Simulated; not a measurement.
# C3H3, PBE: a self-consistent calculation at fixed positions

Program: an electronic-structure code (development build), plane waves with its own PAW datasets. The system is an isolated atom, molecule or cluster in a periodic box.

## Input

Lengths are in Å, energies in eV and positions fractional. Keys for the starting density, mixing and convergence are left out.

```yaml
crystal:
  lattice:
    - [11.557349, 0.0, 0.0]
    - [0.0, 8.413035, 0.0]
    - [0.0, 0.0, 10.562872]
  atoms:
    - { symbol: C, position: [0.397415391, 0.506252501, 0.52088325] }
    - { symbol: C, position: [0.507870526, 0.501520492, 0.506679306] }
    - { symbol: C, position: [0.628160189, 0.521293315, 0.489363238], spin: 1.0 }
    - { symbol: H, position: [0.34231767, 0.475189037, 0.440932295] }
    - { symbol: H, position: [0.357941322, 0.524810963, 0.61041838] }
    - { symbol: H, position: [0.65768233, 0.495288649, 0.38958162] }
kpoints:
  mp_grid: { grid: [1, 1, 1], shift: [0.0, 0.0, 0.0] }
magnetization:
  spin_polarized: true
scf:
  occupations: { method: fermi_dirac }
hamiltonian:
  pseudopotentials: { kind: paw }
  xc: pbe
basis:
  ecutwfc: 420
```

## Result

- Free energy: -795.8646 eV per cell, -132.6441 eV per atom (its zero depends on the PAW datasets)
- Energy extrapolated to zero smearing: -795.8643 eV per cell
- Valence electrons: 15
- k-points at the start of the run: 1
- Spin: collinear
- Total spin moment of the cell: about 1.0 μB

Electrons near each atom are the smooth valence density's integral over a sphere (radii in Å: C 1.06, H 0.66). The spheres may overlap, only waves up to 11 Å⁻¹ are summed, and the values aren't ionic charges. The spin moments are the program's own, from other spheres that don't overlap.

| Atom | Electrons | Spin moment, μB |
|---|---|---|
| C 1 | 4.69 | 0.08 |
| C 2 | 4.40 | -0.06 |
| C 3 | 3.97 | 0.16 |
| H 4 | 0.84 | -0.01 |
| H 5 | 0.88 | -0.01 |
| H 6 | 0.78 | 0.00 |

Long-wave Fourier components of the smooth valence density, as its integral over the cell times exp(-iG·r), in electrons:

| h k l | d, Å | Re | Im |
|---|---|---|---|
| 1 0 0 | 11.557 | -11.3 | 0.06 |
| 0 0 1 | 10.563 | -13.8 | 0.14 |
| 0 1 0 | 8.413 | -13.8 | 0.69 |
| 1 0 1 | 7.797 | 11.5 | -0.32 |
| 1 0 -1 | 7.797 | 9.43 | 0.17 |
| 1 1 0 | 6.802 | 10.1 | -0.50 |
| 1 -1 0 | 6.802 | 10.7 | 0.48 |
| 0 1 1 | 6.581 | 12.7 | -0.76 |
| 0 1 -1 | 6.581 | 12.9 | -0.53 |
| 2 0 0 | 5.779 | 3.38 | 0.32 |
| 1 1 1 | 5.719 | -10.3 | 0.81 |
| 1 1 -1 | 5.719 | -8.48 | 0.15 |
| 1 -1 1 | 5.719 | -11.0 | -0.31 |
| 1 -1 -1 | 5.719 | -8.90 | -0.55 |

This state isn't known to be the ground state.
